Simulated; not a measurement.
# Fe2O3Ag2, LDA +U: a self-consistent calculation at fixed positions

Program: an electronic-structure code (development build), plane waves with its own PAW datasets. The cell is a crystal's, with a point defect. It was generated, and needn't be a real material.

## Input

Lengths are in Å, energies in eV and positions fractional. Keys for the starting density, mixing and convergence are left out.

```yaml
crystal:
  lattice:
    - [1.558106, 2.654396, -0.049701]
    - [-1.590705, 2.673217, -0.037265]
    - [-0.050721, -0.204788, 12.756293]
  atoms:
    - { symbol: Fe, position: [0.868858, 0.099448, 0.991135], spin: 4.0 }
    - { symbol: Fe, position: [0.988564, 0.054616, 0.496525], spin: 4.0 }
    - { symbol: O, position: [0.305902, 0.300756, 0.095533] }
    - { symbol: O, position: [0.626018, 0.667294, 0.569969] }
    - { symbol: O, position: [0.297447, 0.416699, 0.405242] }
    - { symbol: Ag, position: [0.435846, 0.309543, 0.247906] }
    - { symbol: Ag, position: [0.771178, 0.628654, 0.736493] }
kpoints:
  mp_grid: { grid: [7, 7, 2], shift: [0.0, 0.5, 0.5] }
magnetization:
  spin_polarized: true
scf:
  occupations: { method: methfessel_paxton, width: 0.0135 }
hamiltonian:
  pseudopotentials: { kind: paw }
  xc: lda
  hubbard:
    projectors: all-electron-ortho-atomic
    sites:
      - { species: Fe, l: d, u_eff: 6.58 }
      - { species: O, l: p, u_eff: 0.0 }
    v: [{ species: [Fe, O], l: [d, p], v: 0.9, r_cut: 2.304 }]
basis:
  ecutwfc: 420
```

## Result

- Free energy: -25411.3571 eV per cell, -3630.1939 eV per atom (its zero depends on the PAW datasets)
- Energy extrapolated to zero smearing: -25411.3571 eV per cell
- Valence electrons: 88
- k-points at the start of the run: 49
- Spin: collinear
- Total spin moment of the cell: about 8.9 μB

Electrons near each atom are the smooth valence density's integral over a sphere (radii in Å: Fe 1.40, O 0.95, Ag 1.40). The spheres may overlap, only waves up to 11 Å⁻¹ are summed, and the values aren't ionic charges. The spin moments are the program's own, from other spheres that don't overlap.

| Atom | Electrons | Spin moment, μB |
|---|---|---|
| Fe 1 | 14.97 | 3.33 |
| Fe 2 | 15.58 | 3.81 |
| O 3 | 5.57 | 0.12 |
| O 4 | 5.68 | 0.25 |
| O 5 | 5.61 | 0.29 |
| Ag 6 | 18.19 | -0.01 |
| Ag 7 | 17.91 | 0.01 |

Long-wave Fourier components of the smooth valence density, as its integral over the cell times exp(-iG·r), in electrons:

| h k l | d, Å | Re | Im |
|---|---|---|---|
| 0 0 1 | 12.751 | -6.70 | -3.71 |
| 0 0 2 | 6.375 | 2.56 | -5.51 |
| 0 0 3 | 4.250 | 1.75 | -3.45 |
| 0 0 4 | 3.188 | 40.7 | 4.01 |
| 0 1 0 | 2.725 | -0.82 | -14.5 |
| 1 0 0 | 2.696 | 3.03 | 10.7 |
| 0 1 -1 | 2.670 | 26.5 | -6.55 |
| 1 1 0 | 2.663 | 5.48 | 6.51 |
| 0 1 1 | 2.660 | -20.4 | -9.79 |
| 1 0 -1 | 2.650 | 20.7 | -8.92 |
| 1 0 1 | 2.625 | -22.5 | 15.6 |
| 1 1 -1 | 2.623 | -22.8 | 14.5 |
| 1 1 1 | 2.590 | 22.8 | 1.25 |
| 0 0 5 | 2.550 | -1.74 | 2.59 |

This state isn't known to be the ground state.
